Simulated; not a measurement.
# ITi2N, PBE: a self-consistent calculation at fixed positions

Program: an electronic-structure code (development build), plane waves with its own PAW datasets. The cell is a known structure type with other elements put in, at an estimated volume. It was generated, and needn't be a real material.

## Input

Lengths are in Å, energies in eV and positions fractional. Keys for the starting density, mixing and convergence are left out.

```yaml
crystal:
  lattice:
    - [3.513608, 0.0, 0.0]
    - [-1.756804, 3.042878, 0.0]
    - [0.0, -2.028582, 6.74226]
  atoms:
    - { symbol: I, position: [0.0, 0.0, 0.0] }
    - { symbol: Ti, position: [0.22397, 0.44794, 0.67191] }
    - { symbol: Ti, position: [0.77603, 0.55206, 0.32809] }
    - { symbol: "N", position: [0.5, 0.0, 0.5] }
kpoints:
  mp_grid: { grid: [6, 6, 3], shift: [0.0, 0.0, 0.5] }
magnetization:
  spin_polarized: false
scf:
  occupations: { method: methfessel_paxton, width: 0.0203 }
  lower_state_search: "off"
hamiltonian:
  pseudopotentials: { kind: paw }
  xc: pbe
basis:
  ecutwfc: 420
```

## Result

- Free energy: -12898.3315 eV per cell, -3224.5829 eV per atom (its zero depends on the PAW datasets)
- Energy extrapolated to zero smearing: -12898.3314 eV per cell
- Valence electrons: 46
- k-points at the start of the run: 34
- Spin: not polarised

Electrons near each atom are the smooth valence density's integral over a sphere (radii in Å: I 1.40, Ti 1.40, N 1.02). The spheres may overlap, only waves up to 11 Å⁻¹ are summed, and the values aren't ionic charges.

| Atom | Electrons |
|---|---|
| I 1 | 15.20 |
| Ti 2 | 10.73 |
| Ti 3 | 10.73 |
| N 4 | 4.68 |

Long-wave Fourier components of the smooth valence density, as its integral over the cell times exp(-iG·r), in electrons:

| h k l | d, Å | Re | Im |
|---|---|---|---|
| 0 0 1 | 6.742 | 0.34 | 0.00 |
| 0 0 2 | 3.371 | 6.09 | 0.00 |
| 1 0 0 | 3.009 | 9.06 | 0.00 |
| 1 -1 0 | 3.009 | 9.06 | 0.00 |
| 0 1 -1 | 3.009 | 9.06 | 0.00 |
| 1 0 -1 | 2.914 | -0.30 | 0.00 |
| 1 -1 1 | 2.914 | -0.30 | 0.00 |
| 0 1 0 | 2.914 | -0.31 | 0.00 |
| 0 1 -2 | 2.607 | 22.0 | 0.00 |
| 1 0 1 | 2.607 | 22.0 | 0.00 |
| 1 -1 -1 | 2.607 | 22.0 | 0.00 |
| 1 0 -2 | 2.432 | 14.4 | 0.00 |
| 1 -1 2 | 2.432 | 14.4 | 0.00 |
| 0 1 1 | 2.432 | 14.4 | 0.00 |

This state isn't known to be the ground state.
